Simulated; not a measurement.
# Au2Li4Sb2Ca2Pb6, a composed functional: a self-consistent calculation at fixed positions

Program: an electronic-structure code (development build), plane waves with its own PAW datasets. The cell is a stack of two films. It was generated, and needn't be a real material.

## Input

Lengths are in Å, energies in eV and positions fractional. Keys for the starting density, mixing and convergence are left out.

```yaml
crystal:
  lattice:
    - [4.800118, 0.009673, -0.073821]
    - [-0.009673, -4.677098, -0.036341]
    - [-0.267511, 0.131692, 17.236284]
  atoms:
    - { symbol: Au, position: [0.910687, 0.973664, 0.050052] }
    - { symbol: Au, position: [0.356854, 0.465569, 0.222343] }
    - { symbol: Li, position: [0.840089, 0.497709, 0.126699] }
    - { symbol: Li, position: [0.38309, 0.950436, 0.308769] }
    - { symbol: Sb, position: [0.393177, 0.992057, 0.129796] }
    - { symbol: Sb, position: [0.855903, 0.457432, 0.307166] }
    - { symbol: Li, position: [0.367901, 0.448069, 0.038615] }
    - { symbol: Li, position: [0.883664, 0.993689, 0.232019] }
    - { symbol: Ca, position: [0.182928, 0.906773, 0.467643] }
    - { symbol: Ca, position: [0.126111, 0.901624, 0.759854] }
    - { symbol: Pb, position: [0.641916, 0.894446, 0.605263] }
    - { symbol: Pb, position: [0.680077, 0.888351, 0.914337] }
    - { symbol: Pb, position: [0.194972, 0.395247, 0.607316] }
    - { symbol: Pb, position: [0.159063, 0.427973, 0.92186] }
    - { symbol: Pb, position: [0.700214, 0.346324, 0.461576] }
    - { symbol: Pb, position: [0.700693, 0.389607, 0.757177] }
kpoints:
  mp_grid: { grid: [4, 4, 1], shift: [0.5, 0.0, 0.5] }
magnetization:
  spin_polarized: false
scf:
  occupations: { method: fermi_dirac }
  lower_state_search: "off"
hamiltonian:
  pseudopotentials: { kind: paw }
  xc: { exchange: r2scan, correlation: pbe }
basis:
  ecutwfc: 500
```

## Result

- Free energy: -115302.9131 eV per cell, -7206.4321 eV per atom (its zero depends on the PAW datasets)
- Energy extrapolated to zero smearing: -115302.8130 eV per cell
- Valence electrons: 184
- k-points at the start of the run: 8
- Spin: not polarised

Electrons near each atom are the smooth valence density's integral over a sphere (radii in Å: Au 1.40, Li 1.40, Sb 1.40, Ca 1.40, Pb 1.40). The spheres may overlap, only waves up to 11 Å⁻¹ are summed, and the values aren't ionic charges.

| Atom | Electrons |
|---|---|
| Au 1 | 17.97 |
| Au 2 | 17.91 |
| Li 3 | 2.66 |
| Li 4 | 2.55 |
| Sb 5 | 13.22 |
| Sb 6 | 13.20 |
| Li 7 | 3.03 |
| Li 8 | 2.78 |
| Ca 9 | 8.41 |
| Ca 10 | 8.39 |
| Pb 11 | 12.05 |
| Pb 12 | 12.08 |
| Pb 13 | 12.04 |
| Pb 14 | 12.06 |
| Pb 15 | 12.11 |
| Pb 16 | 12.03 |

Long-wave Fourier components of the smooth valence density, as its integral over the cell times exp(-iG·r), in electrons:

| h k l | d, Å | Re | Im |
|---|---|---|---|
| 0 0 1 | 17.229 | 10.8 | -8.53 |
| 0 0 2 | 8.614 | 1.10 | -15.3 |
| 0 0 3 | 5.743 | -3.76 | 11.2 |
| 1 0 0 | 4.798 | 1.26 | 5.42 |
| 0 1 0 | 4.677 | -2.83 | -8.08 |
| 1 0 -1 | 4.660 | 14.2 | -8.94 |
| 1 0 1 | 4.586 | -2.15 | 1.85 |
| 0 1 -1 | 4.531 | 22.2 | 0.58 |
| 0 1 1 | 4.496 | 13.2 | 16.0 |
| 0 0 4 | 4.307 | 7.91 | 0.94 |
| 1 0 -2 | 4.248 | 25.0 | -4.16 |
| 1 0 2 | 4.138 | -3.90 | 17.1 |
| 0 1 -2 | 4.137 | 25.8 | 24.0 |
| 0 1 2 | 4.084 | 30.4 | -13.3 |

This state isn't known to be the ground state.
